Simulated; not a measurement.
# N4Rh2Li2, PBEsol +U: a self-consistent calculation at fixed positions

Program: an electronic-structure code (development build), plane waves with its own PAW datasets. The cell is a known structure type with other elements put in, at an estimated volume. It was generated, and needn't be a real material.

## Input

Lengths are in Å, energies in eV and positions fractional. Keys for the starting density, mixing and convergence are left out.

```yaml
crystal:
  lattice:
    - [0.0, 4.470677, 0.0]
    - [4.470677, 0.0, 0.0]
    - [2.235338, 2.235338, -3.477844]
  atoms:
    - { symbol: "N", position: [0.375, 0.2949, 0.75] }
    - { symbol: "N", position: [0.7051, 0.125, 0.25] }
    - { symbol: "N", position: [0.875, 0.9551, 0.75] }
    - { symbol: "N", position: [0.0449, 0.625, 0.25] }
    - { symbol: Rh, position: [0.0, 0.0, 0.0], spin: 1, spin_axis: [-0.40016, 0.55107, -0.73225] }
    - { symbol: Rh, position: [0.75, 0.25, 0.5], spin: 1, spin_axis: [-0.00147, -0.79757, -0.60323] }
    - { symbol: Li, position: [0.5, 0.5, 0.0] }
    - { symbol: Li, position: [0.25, 0.75, 0.5] }
kpoints:
  mp_grid: { grid: [5, 5, 5], shift: [0.0, 0.0, 0.5] }
magnetization:
  noncollinear: true
  spin_orbit: false
scf:
  occupations: { method: fermi_dirac }
hamiltonian:
  pseudopotentials: { kind: paw }
  xc: pbesol
  hubbard:
    projectors: all-electron-ortho-atomic
    sites: [{ species: Rh, l: d, u: 4.02, j: 0.68 }]
basis:
  ecutwfc: 420
```

## Result

- Free energy: -14577.0109 eV per cell, -1822.1264 eV per atom (its zero depends on the PAW datasets)
- Energy extrapolated to zero smearing: -14576.9788 eV per cell
- Valence electrons: 60
- k-points at the start of the run: 125
- Spin: spinor wavefunctions, with every site's spin moment under 0.01 μB

Electrons near each atom are the smooth valence density's integral over a sphere (radii in Å: N 1.02, Rh 1.40, Li 1.40). The spheres may overlap, only waves up to 11 Å⁻¹ are summed, and the values aren't ionic charges.

| Atom | Electrons |
|---|---|
| N 1 | 5.98 |
| N 2 | 5.98 |
| N 3 | 5.98 |
| N 4 | 5.98 |
| Rh 5 | 20.07 |
| Rh 6 | 20.07 |
| Li 7 | 3.59 |
| Li 8 | 3.59 |

Eigenvalues of the Hubbard occupation matrices (spin and orbital together):

- Rh 5 4d: 0.67 0.67 0.68 0.68 0.68 0.68 0.87 0.87 0.88 0.88
- Rh 6 4d: 0.67 0.67 0.68 0.68 0.68 0.68 0.87 0.87 0.88 0.88

Long-wave Fourier components of the smooth valence density, as its integral over the cell times exp(-iG·r), in electrons:

| h k l | d, Å | Re | Im |
|---|---|---|---|
| 0 1 0 | 3.761 | 12.8 | -12.8 |
| 1 0 0 | 3.761 | 12.8 | 12.8 |
| 0 1 1 | 3.761 | 12.8 | 12.8 |
| 1 0 1 | 3.761 | 12.8 | -12.8 |
| 1 1 0 | 2.339 | 19.8 | 9.54 |
| 1 -1 1 | 2.339 | 19.8 | 9.54 |
| 1 -1 -1 | 2.339 | 19.8 | -9.54 |
| 1 1 2 | 2.339 | 19.8 | -9.54 |
| 0 2 1 | 2.235 | 11.0 | 0.00 |
| 2 0 1 | 2.235 | 11.0 | 0.00 |
| 0 1 -1 | 2.058 | 3.90 | 3.90 |
| 1 0 -1 | 2.058 | 3.90 | -3.90 |
| 0 1 2 | 2.058 | 3.90 | -3.90 |
| 1 0 2 | 2.058 | 3.90 | 3.90 |

This state isn't known to be the ground state.
